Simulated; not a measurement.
# H6O4Al2, a composed functional: a self-consistent calculation at fixed positions

Program: an electronic-structure code (development build), plane waves with its own PAW datasets. The cell is a known structure type with other elements put in, at an estimated volume, with no exact symmetry. It was generated, and needn't be a real material.

## Input

Lengths are in Å, energies in eV and positions fractional. Keys for the starting density, mixing and convergence are left out.

```yaml
crystal:
  lattice:
    - [3.7162933, 4.20208501, -0.00467307]
    - [3.69418652, -4.18235978, 0.02813756]
    - [1.1032731, 0.01484678, -3.01597547]
  atoms:
    - { symbol: H, position: [0.22324, 0.992796, 0.000953] }
    - { symbol: H, position: [0.010393, 0.775818, 0.999286] }
    - { symbol: H, position: [0.770797, 0.013984, 0.011324] }
    - { symbol: H, position: [0.98621, 0.223855, 0.988667] }
    - { symbol: O, position: [0.206681, 0.794998, 0.996933] }
    - { symbol: O, position: [0.794884, 0.202987, 0.984169] }
    - { symbol: Al, position: [0.353479, 0.654001, 0.492324] }
    - { symbol: Al, position: [0.649485, 0.338283, 0.501075] }
    - { symbol: H, position: [0.24374, 0.232854, 0.377153] }
    - { symbol: H, position: [0.766063, 0.766502, 0.626097] }
    - { symbol: O, position: [0.284286, 0.289372, 0.6074] }
    - { symbol: O, position: [0.718805, 0.714705, 0.395141] }
kpoints:
  mp_grid: { grid: [4, 4, 6], shift: [0.5, 0.0, 0.0] }
magnetization:
  spin_polarized: false
scf:
  occupations: { method: fermi_dirac }
  lower_state_search: "off"
hamiltonian:
  pseudopotentials: { kind: paw }
  xc: { exchange: { rpbe: 0.29, pbe: 0.71 }, correlation: pbe }
basis:
  ecutwfc: 420
```

## Result

- Free energy: -3438.1377 eV per cell, -286.5115 eV per atom (its zero depends on the PAW datasets)
- Energy extrapolated to zero smearing: -3438.0973 eV per cell
- Valence electrons: 36
- k-points at the start of the run: 48
- Spin: not polarised

Electrons near each atom are the smooth valence density's integral over a sphere (radii in Å: H 0.66, O 0.95, Al 1.40). The spheres may overlap, only waves up to 11 Å⁻¹ are summed, and the values aren't ionic charges.

| Atom | Electrons |
|---|---|
| H 1 | 0.79 |
| H 2 | 0.80 |
| H 3 | 0.92 |
| H 4 | 0.84 |
| O 5 | 5.90 |
| O 6 | 5.98 |
| Al 7 | 2.65 |
| Al 8 | 2.62 |
| H 9 | 1.17 |
| H 10 | 1.16 |
| O 11 | 5.95 |
| O 12 | 5.93 |

Long-wave Fourier components of the smooth valence density, as its integral over the cell times exp(-iG·r), in electrons:

| h k l | d, Å | Re | Im |
|---|---|---|---|
| 1 0 0 | 5.365 | 0.51 | 0.03 |
| 0 1 0 | 5.353 | 0.62 | -0.02 |
| 1 -1 0 | 4.192 | 2.64 | 0.09 |
| 1 1 0 | 3.484 | 1.71 | 0.25 |
| 0 0 1 | 3.019 | 2.38 | 0.54 |
| 1 0 1 | 2.996 | 9.75 | 0.06 |
| 0 1 1 | 2.977 | 10.6 | 0.03 |
| 1 1 1 | 2.802 | 12.8 | 0.33 |
| 2 0 0 | 2.682 | -15.5 | 0.26 |
| 0 2 0 | 2.676 | -15.2 | 0.03 |
| 2 -1 0 | 2.596 | -7.97 | 0.03 |
| 1 -2 0 | 2.592 | -8.64 | 0.03 |
| 1 -1 1 | 2.459 | -13.2 | -0.27 |
| 1 -1 -1 | 2.441 | -12.5 | 0.39 |

This state isn't known to be the ground state.
